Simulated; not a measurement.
# F6CsAgMo2, r2SCAN: a self-consistent calculation at fixed positions

Program: an electronic-structure code (development build), plane waves with its own PAW datasets. The cell is a known structure type with other elements put in, at an estimated volume. It was generated, and needn't be a real material.

## Input

Lengths are in Å, energies in eV and positions fractional. Keys for the starting density, mixing and convergence are left out.

```yaml
crystal:
  lattice:
    - [0.0, 4.235734, 4.235734]
    - [4.235734, 0.0, 4.235734]
    - [4.235734, 4.235734, 0.0]
  atoms:
    - { symbol: F, position: [0.77, 0.23, 0.23] }
    - { symbol: F, position: [0.23, 0.77, 0.23] }
    - { symbol: F, position: [0.23, 0.77, 0.77] }
    - { symbol: F, position: [0.77, 0.23, 0.77] }
    - { symbol: F, position: [0.23, 0.23, 0.77] }
    - { symbol: F, position: [0.77, 0.77, 0.23] }
    - { symbol: Cs, position: [0.5, 0.5, 0.5] }
    - { symbol: Ag, position: [0.0, 0.0, 0.0] }
    - { symbol: Mo, position: [0.25, 0.25, 0.25] }
    - { symbol: Mo, position: [0.75, 0.75, 0.75] }
kpoints:
  mp_grid: { grid: [4, 4, 4], shift: [0.0, 0.0, 0.0] }
magnetization:
  spin_polarized: false
scf:
  occupations: { method: fermi_dirac }
  lower_state_search: "off"
hamiltonian:
  pseudopotentials: { kind: paw }
  xc: r2scan
basis:
  ecutwfc: 500
```

## Result

- Free energy: -28062.4303 eV per cell, -2806.2430 eV per atom (its zero depends on the PAW datasets)
- Energy extrapolated to zero smearing: -28062.0659 eV per cell
- Valence electrons: 98
- k-points at the start of the run: 8
- Spin: not polarised

Electrons near each atom are the smooth valence density's integral over a sphere (radii in Å: F 0.96, Cs 1.40, Ag 1.40, Mo 1.40). The spheres may overlap, only waves up to 11 Å⁻¹ are summed, and the values aren't ionic charges.

| Atom | Electrons |
|---|---|
| F 1 | 6.77 |
| F 2 | 6.77 |
| F 3 | 6.77 |
| F 4 | 6.77 |
| F 5 | 6.77 |
| F 6 | 6.77 |
| Cs 7 | 7.08 |
| Ag 8 | 19.13 |
| Mo 9 | 12.00 |
| Mo 10 | 12.00 |

Long-wave Fourier components of the smooth valence density, as its integral over the cell times exp(-iG·r), in electrons:

| h k l | d, Å | Re | Im |
|---|---|---|---|
| 0 0 1 | 4.891 | 14.9 | 0.00 |
| 0 1 0 | 4.891 | 14.9 | 0.00 |
| 1 0 0 | 4.891 | 14.9 | 0.00 |
| 1 1 1 | 4.891 | 14.9 | 0.00 |
| 0 1 1 | 4.236 | 13.1 | 0.00 |
| 1 0 1 | 4.236 | 13.1 | 0.00 |
| 1 1 0 | 4.236 | 13.1 | 0.00 |
| 0 1 -1 | 2.995 | 20.6 | 0.00 |
| 1 0 -1 | 2.995 | 20.6 | 0.00 |
| 1 1 2 | 2.995 | 20.6 | 0.00 |
| 1 2 1 | 2.995 | 20.6 | 0.00 |
| 1 -1 0 | 2.995 | 20.6 | 0.00 |
| 2 1 1 | 2.995 | 20.6 | 0.00 |
| 0 1 2 | 2.554 | 7.88 | 0.00 |

This state isn't known to be the ground state.
